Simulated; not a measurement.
# Ge2Fe4O7, PBE: a self-consistent calculation at fixed positions

Program: an electronic-structure code (development build), plane waves with its own PAW datasets. The cell is a crystal's, with a point defect. It was generated, and needn't be a real material.

## Input

Lengths are in Å, energies in eV and positions fractional. Keys for the starting density, mixing and convergence are left out.

```yaml
crystal:
  lattice:
    - [-0.065264, 4.275255, 4.221977]
    - [4.124375, 0.035429, 4.121284]
    - [4.155791, 4.205977, 0.004014]
  atoms:
    - { symbol: Ge, position: [0.109913, 0.142628, 0.1166] }
    - { symbol: Ge, position: [0.879457, 0.841749, 0.912903] }
    - { symbol: Fe, position: [0.467854, 0.523381, 0.488527] }
    - { symbol: Fe, position: [0.996197, 0.50312, 0.499248] }
    - { symbol: Fe, position: [0.474649, 0.489134, 0.015564] }
    - { symbol: Fe, position: [0.489309, 0.986433, 0.489985] }
    - { symbol: O, position: [0.248043, 0.246494, 0.235693] }
    - { symbol: O, position: [0.210627, 0.243122, 0.780631] }
    - { symbol: O, position: [0.749943, 0.241942, 0.740388] }
    - { symbol: O, position: [0.78549, 0.244591, 0.226081] }
    - { symbol: O, position: [0.765672, 0.765126, 0.706142] }
    - { symbol: O, position: [0.229689, 0.778082, 0.251073] }
    - { symbol: O, position: [0.758121, 0.751119, 0.2426] }
kpoints:
  mp_grid: { grid: [4, 4, 4], shift: [0.0, 0.5, 0.0] }
magnetization:
  spin_polarized: false
scf:
  occupations: { method: fermi_dirac }
  lower_state_search: "off"
hamiltonian:
  pseudopotentials: { kind: paw }
  xc: pbe
basis:
  ecutwfc: 420
```

## Result

- Free energy: -30472.7946 eV per cell, -2344.0611 eV per atom (its zero depends on the PAW datasets)
- Energy extrapolated to zero smearing: -30472.4739 eV per cell
- Valence electrons: 134
- k-points at the start of the run: 32
- Spin: not polarised

Electrons near each atom are the smooth valence density's integral over a sphere (radii in Å: Ge 1.40, Fe 1.40, O 0.95). The spheres may overlap, only waves up to 11 Å⁻¹ are summed, and the values aren't ionic charges.

| Atom | Electrons |
|---|---|
| Ge 1 | 16.10 |
| Ge 2 | 14.20 |
| Fe 3 | 15.39 |
| Fe 4 | 15.76 |
| Fe 5 | 15.45 |
| Fe 6 | 15.49 |
| O 7 | 5.76 |
| O 8 | 5.83 |
| O 9 | 5.59 |
| O 10 | 5.86 |
| O 11 | 5.62 |
| O 12 | 5.75 |
| O 13 | 5.88 |

Long-wave Fourier components of the smooth valence density, as its integral over the cell times exp(-iG·r), in electrons:

| h k l | d, Å | Re | Im |
|---|---|---|---|
| 1 0 0 | 4.927 | -5.53 | 0.43 |
| 1 1 1 | 4.825 | 10.8 | -2.09 |
| 0 0 1 | 4.820 | -8.22 | -10.4 |
| 0 1 0 | 4.771 | -11.4 | -2.21 |
| 1 0 1 | 4.222 | -0.88 | 1.35 |
| 0 1 1 | 4.172 | 4.75 | -6.12 |
| 1 1 0 | 4.168 | -7.06 | 0.17 |
| 2 1 1 | 3.003 | -22.8 | -5.48 |
| 1 0 -1 | 2.983 | 23.7 | -0.76 |
| 1 -1 0 | 2.979 | 22.3 | 5.01 |
| 1 1 2 | 2.956 | -14.2 | 2.45 |
| 0 1 -1 | 2.930 | 13.1 | -4.74 |
| 1 2 1 | 2.915 | -14.9 | 0.01 |
| 2 0 1 | 2.569 | -26.5 | -0.90 |

This state isn't known to be the ground state.
